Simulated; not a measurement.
# Cs2InAgCl6, a composed functional: a self-consistent calculation at fixed positions

Program: an electronic-structure code (development build), plane waves with its own PAW datasets. The cell is a slab in vacuum. It was generated, and needn't be a real material.

## Input

Lengths are in Å, energies in eV and positions fractional. Keys for the starting density, mixing and convergence are left out.

```yaml
crystal:
  lattice:
    - [10.264506, 0.0, 0.0]
    - [0.018894, 7.254931, 0.0]
    - [0.0, 0.0, 19.13174664]
  atoms:
    - { symbol: Cs, position: [0.358091, 0.581888, 0.45527189] }
    - { symbol: Cs, position: [0.852672, 0.60713, 0.44676046] }
    - { symbol: In, position: [0.126956, 0.133866, 0.45120633] }
    - { symbol: Ag, position: [0.619674, 0.14705, 0.44428772] }
    - { symbol: Cl, position: [0.353463, 0.116556, 0.44595213] }
    - { symbol: Cl, position: [0.617626, 0.869919, 0.53703888] }
    - { symbol: Cl, position: [0.87649, 0.104656, 0.44619078] }
    - { symbol: Cl, position: [0.117599, 0.874471, 0.53935227] }
    - { symbol: Cl, position: [0.136433, 0.361926, 0.5493341] }
    - { symbol: Cl, position: [0.629, 0.381126, 0.55571229] }
kpoints:
  mp_grid: { grid: [2, 3, 1], shift: [0.5, 0.5, 0.0] }
magnetization:
  spin_polarized: false
scf:
  occupations: { method: gaussian, width: 0.0415 }
  lower_state_search: "off"
hamiltonian:
  pseudopotentials: { kind: paw }
  xc:
    exchange: { pbe: { weight: 1.0, kappa: 1.251, mu: 0.2674 } }
    correlation: { pbe: { weight: 1.0, beta: 0.0717 } }
efield:
  axis: 3
  dipole_correction: true
  amplitude: 0.254
basis:
  ecutwfc: 420
```

## Result

- Free energy: -31289.5688 eV per cell, -3128.9569 eV per atom (its zero depends on the PAW datasets)
- Energy extrapolated to zero smearing: -31289.5688 eV per cell
- Valence electrons: 92
- k-points at the start of the run: 3
- Spin: not polarised

Electrons near each atom are the smooth valence density's integral over a sphere (radii in Å: Cs 1.40, In 1.40, Ag 1.40, Cl 1.28). The spheres may overlap, only waves up to 11 Å⁻¹ are summed, and the values aren't ionic charges.

| Atom | Electrons |
|---|---|
| Cs 1 | 6.69 |
| Cs 2 | 6.68 |
| In 3 | 11.42 |
| Ag 4 | 17.82 |
| Cl 5 | 6.25 |
| Cl 6 | 6.11 |
| Cl 7 | 6.17 |
| Cl 8 | 6.18 |
| Cl 9 | 6.18 |
| Cl 10 | 6.10 |

Long-wave Fourier components of the smooth valence density, as its integral over the cell times exp(-iG·r), in electrons:

| h k l | d, Å | Re | Im |
|---|---|---|---|
| 0 0 1 | 19.132 | -85.9 | -12.0 |
| 1 0 0 | 10.264 | -4.64 | 3.21 |
| 0 0 2 | 9.566 | 69.0 | 21.4 |
| 1 0 1 | 9.045 | 5.96 | -1.37 |
| 1 0 -1 | 9.045 | 2.56 | -4.13 |
| 0 1 0 | 7.255 | 16.3 | -22.7 |
| 1 0 2 | 6.998 | -6.26 | -1.11 |
| 1 0 -2 | 6.998 | -0.13 | 4.11 |
| 0 1 1 | 6.784 | -22.2 | 14.5 |
| 0 1 -1 | 6.784 | -8.56 | 27.2 |
| 0 0 3 | 6.377 | -45.7 | -26.5 |
| 1 1 0 | 5.932 | 0.91 | 5.67 |
| 1 -1 0 | 5.917 | -2.05 | -2.59 |
| 0 1 2 | 5.780 | 25.3 | -4.46 |

This state isn't known to be the ground state.
